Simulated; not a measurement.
# CoMo2B2, r2SCAN0: a self-consistent calculation at fixed positions

Program: an electronic-structure code (development build), plane waves with its own PAW datasets. The cell is a known structure type with other elements put in, at an estimated volume. It was generated, and needn't be a real material.

## Input

Lengths are in Å, energies in eV and positions fractional. Keys for the starting density, mixing and convergence are left out.

```yaml
crystal:
  lattice:
    - [0.0, 0.0, 3.189567]
    - [3.545635, -2.281844, 1.594783]
    - [3.545635, 2.281844, -1.594783]
  atoms:
    - { symbol: Co, position: [0.0, 0.0, 0.0] }
    - { symbol: Mo, position: [0.5, 0.7, 0.7] }
    - { symbol: Mo, position: [0.5, 0.3, 0.3] }
    - { symbol: B, position: [0.8, 0.7, 0.3] }
    - { symbol: B, position: [0.2, 0.3, 0.7] }
kpoints:
  mp_grid: { grid: [4, 3, 3], shift: [0, 0, 0] }
magnetization:
  spin_polarized: false
scf:
  occupations: { method: gaussian, width: 0.0198 }
hamiltonian:
  pseudopotentials: { kind: paw }
  xc: r2scan0
basis:
  ecutwfc: 500
```

## Result

The hybrid ran on the mesh above. Its free energy and density were then corrected to a 7×5×5 mesh, by adding the change that an r2SCAN run showed between the two meshes.

- Free energy: -15376.0846 eV per cell, -3075.2169 eV per atom (its zero depends on the PAW datasets)
- Valence electrons: 51
- k-points at the start of the run: 14
- Spin: not polarised

Electrons near each atom are the smooth valence density's integral over a sphere (radii in Å: Co 1.39, Mo 1.40, B 1.15). The spheres may overlap, only waves up to 11 Å⁻¹ are summed, and the values aren't ionic charges.

| Atom | Electrons |
|---|---|
| Co 1 | 17.64 |
| Mo 2 | 12.91 |
| Mo 3 | 12.91 |
| B 4 | 3.21 |
| B 5 | 3.21 |

Long-wave Fourier components of the smooth valence density, as its integral over the cell times exp(-iG·r), in electrons:

| h k l | d, Å | Re | Im |
|---|---|---|---|
| 0 0 1 | 3.838 | 7.04 | 0.00 |
| 0 1 0 | 3.838 | 7.04 | 0.00 |
| 0 1 1 | 3.546 | 2.62 | 0.00 |
| 1 0 -1 | 2.909 | 14.5 | 0.00 |
| 1 1 0 | 2.909 | 14.5 | 0.00 |
| 1 1 -1 | 2.614 | -0.58 | 0.00 |
| 1 0 0 | 2.614 | -0.57 | 0.00 |
| 0 1 -1 | 2.282 | 20.1 | 0.00 |
| 1 0 -2 | 2.104 | 17.9 | 0.00 |
| 1 2 0 | 2.104 | 17.9 | 0.00 |
| 1 1 1 | 2.104 | 17.9 | 0.00 |
| 1 -1 -1 | 2.104 | 17.9 | 0.00 |
| 0 1 2 | 2.099 | 17.2 | 0.00 |
| 0 2 1 | 2.099 | 17.2 | 0.00 |

This state isn't known to be the ground state.
